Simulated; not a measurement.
# Mn2W2O8, PBE +U: a self-consistent calculation at fixed positions

Program: an electronic-structure code (development build), plane waves with its own PAW datasets. The cell is a known structure type with other elements put in, at an estimated volume. It was generated, and needn't be a real material.

## Input

Lengths are in Å, energies in eV and positions fractional. Keys for the starting density, mixing and convergence are left out.

```yaml
crystal:
  lattice:
    - [4.56944586, 0.0, 0.0]
    - [0.0, 5.53141384, 0.0]
    - [-0.07798737, 0.0, 4.80443835]
  atoms:
    - { symbol: Mn, position: [0.5, 0.675, 0.25], spin: 4.5 }
    - { symbol: Mn, position: [0.5, 0.325, 0.75], spin: -4.5 }
    - { symbol: W, position: [0.0, 0.1818, 0.25], spin: 1.0 }
    - { symbol: W, position: [0.0, 0.8182, 0.75], spin: -1.0 }
    - { symbol: O, position: [0.22, 0.106, 0.935] }
    - { symbol: O, position: [0.78, 0.106, 0.565] }
    - { symbol: O, position: [0.78, 0.894, 0.065] }
    - { symbol: O, position: [0.22, 0.894, 0.435] }
    - { symbol: O, position: [0.255, 0.377, 0.401] }
    - { symbol: O, position: [0.745, 0.377, 0.099] }
    - { symbol: O, position: [0.745, 0.623, 0.599] }
    - { symbol: O, position: [0.255, 0.623, 0.901] }
kpoints:
  mp_grid: { grid: [4, 3, 4], shift: [0.5, 0.5, 0.5] }
magnetization:
  spin_polarized: true
scf:
  occupations: { method: fermi_dirac }
hamiltonian:
  pseudopotentials: { kind: paw }
  xc: pbe
  hubbard:
    projectors: all-electron-ortho-atomic
    sites:
      - { species: Mn, l: d, u: 3.27, j: 0.89 }
      - { species: W, l: d, u: 1.65, j: 0.9 }
basis:
  ecutwfc: 420
```

## Result

- Free energy: -33105.9502 eV per cell, -2758.8292 eV per atom (its zero depends on the PAW datasets)
- Energy extrapolated to zero smearing: -33105.9501 eV per cell
- Valence electrons: 106
- k-points at the start of the run: 16
- Spin: collinear
- Total spin moment of the cell: about 0.0 μB

Electrons near each atom are the smooth valence density's integral over a sphere (radii in Å: Mn 1.40, W 1.40, O 0.95). The spheres may overlap, only waves up to 11 Å⁻¹ are summed, and the values aren't ionic charges. The spin moments are the program's own, from other spheres that don't overlap.

| Atom | Electrons | Spin moment, μB |
|---|---|---|
| Mn 1 | 14.75 | 3.87 |
| Mn 2 | 14.75 | -3.87 |
| W 3 | 14.21 | -0.03 |
| W 4 | 14.21 | 0.03 |
| O 5 | 5.88 | -0.01 |
| O 6 | 5.88 | -0.01 |
| O 7 | 5.88 | 0.01 |
| O 8 | 5.88 | 0.01 |
| O 9 | 5.92 | 0.00 |
| O 10 | 5.92 | 0.00 |
| O 11 | 5.92 | 0.00 |
| O 12 | 5.92 | 0.00 |

Long-wave Fourier components of the smooth valence density, as its integral over the cell times exp(-iG·r), in electrons:

| h k l | d, Å | Re | Im |
|---|---|---|---|
| 0 1 0 | 5.531 | -1.09 | 0.00 |
| 1 0 0 | 4.569 | -1.40 | 0.00 |
| 0 1 1 | 3.627 | 1.51 | 0.00 |
| 0 1 -1 | 3.627 | -1.51 | 0.00 |
| 1 1 0 | 3.523 | 20.4 | 0.00 |
| 1 -1 0 | 3.523 | 20.4 | 0.00 |
| 1 1 -1 | 2.858 | 29.3 | 0.00 |
| 1 -1 -1 | 2.858 | -29.3 | 0.00 |
| 1 1 1 | 2.824 | -28.7 | 0.00 |
| 1 -1 1 | 2.824 | 28.7 | 0.00 |
| 0 2 0 | 2.766 | -15.7 | 0.00 |
| 0 0 2 | 2.402 | -13.4 | 0.00 |
| 0 2 1 | 2.397 | -7.95 | 0.00 |
| 0 2 -1 | 2.397 | 7.95 | 0.00 |

This state isn't known to be the ground state.
